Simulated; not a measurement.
# Rh2O10Ge2Ta2, r2SCAN: a self-consistent calculation at fixed positions

Program: an electronic-structure code (development build), plane waves with its own PAW datasets. The cell is disordered. It was generated, and needn't be a real material.

## Input

Lengths are in Å, energies in eV and positions fractional. Keys for the starting density, mixing and convergence are left out.

```yaml
crystal:
  lattice:
    - [4.810297, 0.635855, -0.083472]
    - [-0.531727, 6.926717, -0.264455]
    - [-0.450266, -0.428715, 6.263768]
  atoms:
    - { symbol: Rh, position: [0.319091, 0.488148, 0.469182] }
    - { symbol: Rh, position: [0.277696, 0.102409, 0.247923] }
    - { symbol: O, position: [0.946948, 0.506407, 0.703912] }
    - { symbol: O, position: [0.614059, 0.164696, 0.015586] }
    - { symbol: Ge, position: [0.822126, 0.671243, 0.3067] }
    - { symbol: Ge, position: [0.256084, 0.278692, 0.808347] }
    - { symbol: O, position: [0.793838, 0.107802, 0.284309] }
    - { symbol: O, position: [0.930227, 0.299076, 0.493453] }
    - { symbol: O, position: [0.620157, 0.649994, 0.741851] }
    - { symbol: O, position: [0.120805, 0.992665, 0.889427] }
    - { symbol: Ta, position: [0.670135, 0.994206, 0.638781] }
    - { symbol: Ta, position: [0.288388, 0.670418, 0.038582] }
    - { symbol: O, position: [0.078467, 0.744487, 0.663057] }
    - { symbol: O, position: [0.780817, 0.798155, 0.978758] }
    - { symbol: O, position: [0.94339, 0.291164, 0.045727] }
    - { symbol: O, position: [0.616775, 0.394685, 0.193515] }
kpoints:
  mp_grid: { grid: [4, 3, 3], shift: [0.5, 0.0, 0.0] }
magnetization:
  spin_polarized: false
scf:
  occupations: { method: methfessel_paxton, width: 0.0561 }
  lower_state_search: "off"
hamiltonian:
  pseudopotentials: { kind: paw }
  xc: r2scan
basis:
  ecutwfc: 500
```

## Result

- Free energy: -46972.8415 eV per cell, -2935.8026 eV per atom (its zero depends on the PAW datasets)
- Energy extrapolated to zero smearing: -46972.8415 eV per cell
- Valence electrons: 148
- k-points at the start of the run: 18
- Spin: not polarised

Electrons near each atom are the smooth valence density's integral over a sphere (radii in Å: Rh 1.40, O 0.95, Ge 1.40, Ta 1.40). The spheres may overlap, only waves up to 11 Å⁻¹ are summed, and the values aren't ionic charges.

| Atom | Electrons |
|---|---|
| Rh 1 | 15.88 |
| Rh 2 | 15.76 |
| O 3 | 5.40 |
| O 4 | 5.42 |
| Ge 5 | 12.62 |
| Ge 6 | 12.75 |
| O 7 | 5.37 |
| O 8 | 5.37 |
| O 9 | 5.39 |
| O 10 | 5.44 |
| Ta 11 | 10.42 |
| Ta 12 | 10.47 |
| O 13 | 5.41 |
| O 14 | 5.42 |
| O 15 | 5.39 |
| O 16 | 5.41 |

Long-wave Fourier components of the smooth valence density, as its integral over the cell times exp(-iG·r), in electrons:

| h k l | d, Å | Re | Im |
|---|---|---|---|
| 0 1 0 | 6.910 | -7.78 | -8.22 |
| 0 0 1 | 6.236 | 0.16 | -5.58 |
| 0 1 -1 | 4.866 | 17.3 | -0.11 |
| 1 0 0 | 4.825 | 3.55 | -7.87 |
| 0 1 1 | 4.424 | 7.91 | -3.53 |
| 1 1 0 | 4.044 | -15.4 | 9.25 |
| 1 0 -1 | 3.998 | -5.19 | -6.67 |
| 1 -1 0 | 3.873 | 13.5 | 2.77 |
| 1 0 1 | 3.657 | 3.80 | 1.45 |
| 1 1 -1 | 3.620 | 13.6 | -3.86 |
| 0 2 0 | 3.455 | -5.44 | -21.1 |
| 1 -1 -1 | 3.321 | 12.9 | -9.12 |
| 1 -1 1 | 3.260 | -14.2 | -9.19 |
| 1 1 1 | 3.204 | -2.02 | -15.2 |

This state isn't known to be the ground state.
